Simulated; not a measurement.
# TbSi, PBEsol: a self-consistent calculation at fixed positions

Program: an electronic-structure code (development build), plane waves with its own PAW datasets. The system is an isolated atom, molecule or cluster in a periodic box.

## Input

Lengths are in Å, energies in eV and positions fractional. Keys for the starting density, mixing and convergence are left out.

```yaml
crystal:
  lattice:
    - [11.767465, 0.0, 0.0]
    - [0.0, 10.261896, 0.0]
    - [0.0, 0.0, 12.592693]
  atoms:
    - { symbol: Tb, position: [0.975838, 0.70555, 0.187114] }
    - { symbol: Si, position: [0.752045, 0.721558, 0.923045] }
kpoints:
  mp_grid: { grid: [1, 1, 1], shift: [0.0, 0.0, 0.0] }
magnetization:
  spin_polarized: false
scf:
  occupations: { method: fermi_dirac }
  lower_state_search: "off"
hamiltonian:
  pseudopotentials: { kind: paw }
  xc: pbesol
basis:
  ecutwfc: 420
```

## Result

- Free energy: -10446.4663 eV per cell, -5223.2332 eV per atom (its zero depends on the PAW datasets)
- Energy extrapolated to zero smearing: -10445.8312 eV per cell
- Valence electrons: 23
- k-points at the start of the run: 1
- Spin: not polarised

Electrons near each atom are the smooth valence density's integral over a sphere (radii in Å: Tb 1.40, Si 1.40). The spheres may overlap, only waves up to 11 Å⁻¹ are summed, and the values aren't ionic charges.

| Atom | Electrons |
|---|---|
| Tb 1 | 16.75 |
| Si 2 | 2.57 |

Long-wave Fourier components of the smooth valence density, as its integral over the cell times exp(-iG·r), in electrons:

| h k l | d, Å | Re | Im |
|---|---|---|---|
| 0 0 1 | 12.593 | 10.4 | -14.9 |
| 1 0 0 | 11.768 | 17.8 | 6.56 |
| 0 1 0 | 10.262 | -5.55 | 20.7 |
| 1 0 1 | 8.598 | 7.51 | -11.6 |
| 1 0 -1 | 8.598 | 5.84 | 19.9 |
| 0 1 1 | 7.955 | 11.3 | 13.4 |
| 0 1 -1 | 7.955 | -16.0 | 5.25 |
| 1 1 0 | 7.734 | -10.4 | 15.0 |
| 1 -1 0 | 7.734 | 1.13 | -17.6 |
| 1 1 1 | 6.590 | 8.67 | 10.3 |
| 1 1 -1 | 6.590 | -19.4 | 0.36 |
| 1 -1 1 | 6.590 | -12.9 | -3.57 |
| 1 -1 -1 | 6.590 | 16.7 | -10.2 |
| 0 0 2 | 6.296 | -9.72 | -9.21 |

This state isn't known to be the ground state.
